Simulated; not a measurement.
# YbMg, PBE: a self-consistent calculation at fixed positions

Program: an electronic-structure code (development build), plane waves with its own PAW datasets. The cell is a known structure type with other elements put in, then strained and with its atoms displaced. It was generated, and needn't be a real material.

## Input

Lengths are in Å, energies in eV and positions fractional. Keys for the starting density, mixing and convergence are left out.

```yaml
crystal:
  lattice:
    - [3.691106, 0.014574, 0.005033]
    - [0.014574, 3.70659, -0.002298]
    - [0.005033, -0.002298, 3.718639]
  atoms:
    - { symbol: Yb, position: [0.486664, 0.524275, 0.604284] }
    - { symbol: Mg, position: [0.928593, 0.042443, 0.022528] }
kpoints:
  mp_grid: { grid: [5, 5, 5], shift: [0.0, 0.5, 0.5] }
magnetization:
  spin_polarized: false
scf:
  occupations: { method: fermi_dirac }
  lower_state_search: "off"
hamiltonian:
  pseudopotentials: { kind: paw }
  xc: pbe
basis:
  ecutwfc: 420
```

## Result

- Free energy: -15718.6445 eV per cell, -7859.3222 eV per atom (its zero depends on the PAW datasets)
- Energy extrapolated to zero smearing: -15718.5910 eV per cell
- Valence electrons: 34
- k-points at the start of the run: 63
- Spin: not polarised

Electrons near each atom are the smooth valence density's integral over a sphere (radii in Å: Yb 1.40, Mg 1.40). The spheres may overlap, only waves up to 11 Å⁻¹ are summed, and the values aren't ionic charges.

| Atom | Electrons |
|---|---|
| Yb 1 | 22.08 |
| Mg 2 | 9.04 |

Long-wave Fourier components of the smooth valence density, as its integral over the cell times exp(-iG·r), in electrons:

| h k l | d, Å | Re | Im |
|---|---|---|---|
| 0 0 1 | 3.719 | -6.81 | 10.1 |
| 0 1 0 | 3.707 | -10.6 | 0.72 |
| 1 0 0 | 3.691 | -11.2 | 1.85 |
| 0 1 -1 | 2.627 | 19.8 | 6.44 |
| 1 1 0 | 2.626 | 21.6 | 0.17 |
| 0 1 1 | 2.623 | 16.5 | -13.5 |
| 1 0 1 | 2.623 | 19.0 | -6.14 |
| 1 0 -1 | 2.616 | 16.6 | 13.8 |
| 1 -1 0 | 2.605 | 19.6 | 7.84 |
| 1 1 1 | 2.146 | -3.69 | 8.77 |
| 1 1 -1 | 2.144 | -5.06 | -5.22 |
| 1 -1 1 | 2.136 | -6.73 | 8.43 |
| 1 -1 -1 | 2.131 | -4.14 | -5.46 |
| 0 0 2 | 1.859 | 8.10 | -12.2 |

This state isn't known to be the ground state.
